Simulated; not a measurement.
# TiTe, LDA +U: a self-consistent calculation at fixed positions

Program: an electronic-structure code (development build), plane waves with its own PAW datasets. The cell is a known structure type with other elements put in, at an estimated volume. It was generated, and needn't be a real material.

## Input

Lengths are in Å, energies in eV and positions fractional. Keys for the starting density, mixing and convergence are left out.

```yaml
crystal:
  lattice:
    - [0.0, 3.33640905, 3.33640905]
    - [3.33640905, 0.0, 3.33640905]
    - [3.33640905, 3.33640905, 0.0]
  atoms:
    - { symbol: Ti, position: [0.0, 0.0, 0.0], spin: 2.0 }
    - { symbol: Te, position: [0.25, 0.25, 0.25] }
kpoints:
  mp_grid: { grid: [5, 5, 5], shift: [0.0, 0.0, 0.0] }
magnetization:
  spin_polarized: true
scf:
  occupations: { method: gaussian, width: 0.0236 }
hamiltonian:
  pseudopotentials: { kind: paw }
  xc: lda
  hubbard:
    projectors: all-electron-ortho-atomic
    sites: [{ species: Ti, l: d, u_eff: 5.98 }]
basis:
  ecutwfc: 420
```

## Result

- Free energy: -9274.9665 eV per cell, -4637.4832 eV per atom (its zero depends on the PAW datasets)
- Energy extrapolated to zero smearing: -9274.9665 eV per cell
- Valence electrons: 28
- k-points at the start of the run: 10
- Spin: collinear
- Total spin moment of the cell: about 2.0 μB

Electrons near each atom are the smooth valence density's integral over a sphere (radii in Å: Ti 1.40, Te 1.40). The spheres may overlap, only waves up to 11 Å⁻¹ are summed, and the values aren't ionic charges. The spin moments are the program's own, from other spheres that don't overlap.

| Atom | Electrons | Spin moment, μB |
|---|---|---|
| Ti 1 | 10.50 | 1.72 |
| Te 2 | 14.28 | -0.04 |

Eigenvalues of the Hubbard occupation matrices (spin up; spin down):

- Ti 1 3d: 0.08 0.08 0.08 0.99 0.99; 0.02 0.02 0.06 0.06 0.06

Long-wave Fourier components of the smooth valence density, as its integral over the cell times exp(-iG·r), in electrons:

| h k l | d, Å | Re | Im |
|---|---|---|---|
| 0 0 1 | 3.853 | 8.48 | -11.5 |
| 0 1 0 | 3.853 | 8.48 | -11.5 |
| 1 0 0 | 3.853 | 8.48 | -11.5 |
| 1 1 1 | 3.853 | 8.48 | 11.5 |
| 0 1 1 | 3.336 | -2.43 | 0.00 |
| 1 0 1 | 3.336 | -2.43 | 0.00 |
| 1 1 0 | 3.336 | -2.43 | 0.00 |
| 0 1 -1 | 2.359 | 13.2 | 0.00 |
| 1 0 -1 | 2.359 | 13.2 | 0.00 |
| 1 1 2 | 2.359 | 13.2 | 0.00 |
| 1 -1 0 | 2.359 | 13.2 | 0.00 |
| 1 2 1 | 2.359 | 13.2 | 0.00 |
| 2 1 1 | 2.359 | 13.2 | 0.00 |
| 0 1 2 | 2.012 | 4.96 | 5.94 |

This state isn't known to be the ground state.
